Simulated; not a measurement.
# Mn2O4, r2SCAN: a self-consistent calculation at fixed positions

Program: an electronic-structure code (development build), plane waves with its own PAW datasets. The cell is a known structure type with other elements put in, at an estimated volume. It was generated, and needn't be a real material.

## Input

Lengths are in Å, energies in eV and positions fractional. Keys for the starting density, mixing and convergence are left out.

```yaml
crystal:
  lattice:
    - [4.41160654, 0.0, 0.0]
    - [0.0, 4.41160654, 0.0]
    - [0.0, 0.0, 2.89997696]
  atoms:
    - { symbol: Mn, position: [0.0, 0.0, 0.0], spin: 3.0 }
    - { symbol: Mn, position: [0.5, 0.5, 0.5], spin: -3.0 }
    - { symbol: O, position: [0.304, 0.304, 0.0] }
    - { symbol: O, position: [0.696, 0.696, 0.0] }
    - { symbol: O, position: [0.804, 0.196, 0.5] }
    - { symbol: O, position: [0.196, 0.804, 0.5] }
kpoints:
  mp_grid: { grid: [4, 4, 6], shift: [0.0, 0.0, 0.5] }
magnetization:
  spin_polarized: true
scf:
  occupations: { method: gaussian, width: 0.0126 }
hamiltonian:
  pseudopotentials: { kind: paw }
  xc: r2scan
basis:
  ecutwfc: 500
```

## Result

- Free energy: -10083.9386 eV per cell, -1680.6564 eV per atom (its zero depends on the PAW datasets)
- Energy extrapolated to zero smearing: -10083.9386 eV per cell
- Valence electrons: 54
- k-points at the start of the run: 21
- Spin: collinear
- Total spin moment of the cell: about 0.0 μB

Electrons near each atom are the smooth valence density's integral over a sphere (radii in Å: Mn 1.40, O 0.95). The spheres may overlap, only waves up to 11 Å⁻¹ are summed, and the values aren't ionic charges. The spin moments are the program's own, from other spheres that don't overlap.

| Atom | Electrons | Spin moment, μB |
|---|---|---|
| Mn 1 | 15.75 | 2.44 |
| Mn 2 | 15.75 | -2.44 |
| O 3 | 5.76 | -0.04 |
| O 4 | 5.76 | -0.04 |
| O 5 | 5.76 | 0.04 |
| O 6 | 5.76 | 0.04 |

Long-wave Fourier components of the smooth valence density, as its integral over the cell times exp(-iG·r), in electrons:

| h k l | d, Å | Re | Im |
|---|---|---|---|
| 1 1 0 | 3.119 | 22.6 | 0.00 |
| 1 -1 0 | 3.119 | 22.6 | 0.00 |
| 0 1 1 | 2.423 | 12.5 | 0.00 |
| 0 1 -1 | 2.423 | 12.5 | 0.00 |
| 1 0 1 | 2.423 | 12.5 | 0.00 |
| 1 0 -1 | 2.423 | 12.5 | 0.00 |
| 0 2 0 | 2.206 | 5.72 | 0.00 |
| 2 0 0 | 2.206 | 5.72 | 0.00 |
| 1 1 1 | 2.124 | -11.7 | 0.00 |
| 1 1 -1 | 2.124 | -11.7 | 0.00 |
| 1 -1 1 | 2.124 | 11.7 | 0.00 |
| 1 -1 -1 | 2.124 | 11.7 | 0.00 |
| 1 2 0 | 1.973 | 7.07 | 0.00 |
| 1 -2 0 | 1.973 | -7.07 | 0.00 |

This state isn't known to be the ground state.
